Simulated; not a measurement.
# Pa, r2SCAN: a self-consistent calculation at fixed positions

Program: an electronic-structure code (development build), plane waves with its own PAW datasets. The system is an isolated atom, molecule or cluster in a periodic box.

## Input

Lengths are in Å, energies in eV and positions fractional. Keys for the starting density, mixing and convergence are left out.

```yaml
crystal:
  lattice:
    - [10.992792, 0.0, 0.0]
    - [0.0, 8.65301, 0.0]
    - [0.0, 0.0, 11.597836]
  atoms:
    - { symbol: Pa, position: [0.299859, 0.774859, 0.483788] }
kpoints:
  mp_grid: { grid: [1, 1, 1], shift: [0.0, 0.0, 0.0] }
magnetization:
  spin_polarized: false
scf:
  occupations: { method: gaussian, width: 0.0215 }
  lower_state_search: "off"
hamiltonian:
  pseudopotentials: { kind: paw }
  xc: r2scan
basis:
  ecutwfc: 500
```

## Result

- Free energy: -13648.8738 eV per cell, -13648.8738 eV per atom (its zero depends on the PAW datasets)
- Energy extrapolated to zero smearing: -13648.8577 eV per cell
- Valence electrons: 13
- k-points at the start of the run: 1
- Spin: not polarised

Electrons near each atom are the smooth valence density's integral over a sphere (radii in Å: Pa 1.40). The spheres may overlap, only waves up to 11 Å⁻¹ are summed, and the values aren't ionic charges.

| Atom | Electrons |
|---|---|
| Pa 1 | 9.62 |

Long-wave Fourier components of the smooth valence density, as its integral over the cell times exp(-iG·r), in electrons:

| h k l | d, Å | Re | Im |
|---|---|---|---|
| 0 0 1 | 11.598 | -11.8 | -1.21 |
| 1 0 0 | 10.993 | -3.62 | -11.2 |
| 0 1 0 | 8.653 | 1.73 | 11.0 |
| 1 0 1 | 7.978 | 2.26 | 10.5 |
| 1 0 -1 | 7.978 | 4.34 | 9.86 |
| 0 1 1 | 6.935 | -0.56 | -10.3 |
| 0 1 -1 | 6.935 | -2.62 | -9.94 |
| 1 1 0 | 6.799 | 9.09 | -4.61 |
| 1 -1 0 | 6.799 | -10.1 | 1.59 |
| 1 1 1 | 5.866 | -8.80 | 3.39 |
| 1 1 -1 | 5.866 | -7.93 | 5.10 |
| 1 -1 1 | 5.866 | 9.42 | -0.52 |
| 1 -1 -1 | 5.866 | 9.12 | -2.41 |
| 0 0 2 | 5.799 | 9.18 | 1.90 |

This state isn't known to be the ground state.
